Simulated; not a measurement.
# VMg3F12K4, PBE +U: a self-consistent calculation at fixed positions

Program: an electronic-structure code (development build), plane waves with its own PAW datasets. The cell is a crystal's, with a point defect. It was generated, and needn't be a real material.

## Input

Lengths are in Å, energies in eV and positions fractional. Keys for the starting density, mixing and convergence are left out.

```yaml
crystal:
  lattice:
    - [4.02822874, 4.02822874, 0.0]
    - [-4.02822874, 4.02822874, 0.0]
    - [0.0, 0.0, 8.05645748]
  atoms:
    - { symbol: V, position: [0.0, 0.0, 0.0], spin: 2.0 }
    - { symbol: Mg, position: [0.0, 0.0, 0.5] }
    - { symbol: Mg, position: [0.5, 0.5, 0.0] }
    - { symbol: Mg, position: [0.5, 0.5, 0.5] }
    - { symbol: F, position: [0.249652713, 0.750347287, 0.0] }
    - { symbol: F, position: [0.25, 0.75, 0.5] }
    - { symbol: F, position: [0.750347287, 0.249652713, 0.0] }
    - { symbol: F, position: [0.75, 0.25, 0.5] }
    - { symbol: F, position: [0.249652713, 0.249652713, 0.0] }
    - { symbol: F, position: [0.25, 0.25, 0.5] }
    - { symbol: F, position: [0.750347287, 0.750347287, 0.0] }
    - { symbol: F, position: [0.75, 0.75, 0.5] }
    - { symbol: F, position: [0.0, 0.0, 0.249652713] }
    - { symbol: F, position: [0.0, 0.0, 0.750347287] }
    - { symbol: F, position: [0.5, 0.5, 0.25] }
    - { symbol: F, position: [0.5, 0.5, 0.75] }
    - { symbol: K, position: [0.5, 0.0, 0.25] }
    - { symbol: K, position: [0.5, 0.0, 0.75] }
    - { symbol: K, position: [0.0, 0.5, 0.25] }
    - { symbol: K, position: [0.0, 0.5, 0.75] }
kpoints:
  mp_grid: { grid: [3, 3, 3], shift: [0.0, 0.0, 0.0] }
magnetization:
  spin_polarized: true
scf:
  occupations: { method: fermi_dirac, width: 0.0162 }
hamiltonian:
  pseudopotentials: { kind: paw }
  xc: pbe
  hubbard:
    projectors: all-electron-ortho-atomic
    sites: [{ species: V, l: d, u_eff: 4.81 }]
basis:
  ecutwfc: 420
total_charge: 1
```

## Result

- Free energy: -24569.1979 eV per cell, -1228.4599 eV per atom (its zero depends on the PAW datasets)
- Energy extrapolated to zero smearing: -24569.1979 eV per cell
- Valence electrons: 162
- k-points at the start of the run: 14 (the crystal's symmetry wasn't imposed)
- Spin: collinear
- Total spin moment of the cell: about 2.0 μB

Electrons near each atom are the smooth valence density's integral over a sphere (radii in Å: V 1.40, Mg 1.40, F 0.96, K 1.40). The spheres may overlap, only waves up to 11 Å⁻¹ are summed, and the values aren't ionic charges. The spin moments are the program's own, from other spheres that don't overlap.

| Atom | Electrons | Spin moment, μB |
|---|---|---|
| V 1 | 12.27 | 1.59 |
| Mg 2 | 9.70 | 0.00 |
| Mg 3 | 9.68 | 0.00 |
| Mg 4 | 9.72 | 0.00 |
| F 5 | 6.74 | 0.00 |
| F 6 | 6.74 | 0.00 |
| F 7 | 6.74 | 0.00 |
| F 8 | 6.74 | 0.00 |
| F 9 | 6.74 | 0.00 |
| F 10 | 6.74 | 0.00 |
| F 11 | 6.74 | 0.00 |
| F 12 | 6.74 | 0.00 |
| F 13 | 6.74 | 0.00 |
| F 14 | 6.74 | 0.00 |
| F 15 | 6.74 | 0.00 |
| F 16 | 6.74 | 0.00 |
| K 17 | 7.83 | 0.00 |
| K 18 | 7.83 | 0.00 |
| K 19 | 7.83 | 0.00 |
| K 20 | 7.83 | 0.00 |

Eigenvalues of the Hubbard occupation matrices (spin up; spin down):

- V 1 3d: 0.09 0.18 0.19 0.99 0.99; 0.06 0.06 0.07 0.15 0.16

Long-wave Fourier components of the smooth valence density, as its integral over the cell times exp(-iG·r), in electrons:

| h k l | d, Å | Re | Im |
|---|---|---|---|
| 0 0 1 | 8.056 | 2.33 | 0.00 |
| 0 1 0 | 5.697 | 2.14 | 0.00 |
| 1 0 0 | 5.697 | 2.16 | 0.00 |
| 0 1 1 | 4.651 | 2.02 | 0.00 |
| 0 1 -1 | 4.651 | 2.02 | 0.00 |
| 1 0 1 | 4.651 | 2.03 | 0.00 |
| 1 0 -1 | 4.651 | 2.05 | 0.00 |
| 0 0 2 | 4.028 | 32.9 | 0.00 |
| 1 1 0 | 4.028 | 32.8 | 0.00 |
| 1 -1 0 | 4.028 | 32.8 | 0.00 |
| 1 1 1 | 3.603 | 1.46 | 0.00 |
| 1 1 -1 | 3.603 | 1.50 | 0.00 |
| 1 -1 1 | 3.603 | 1.46 | 0.00 |
| 1 -1 -1 | 3.603 | 1.50 | 0.00 |

This state isn't known to be the ground state.
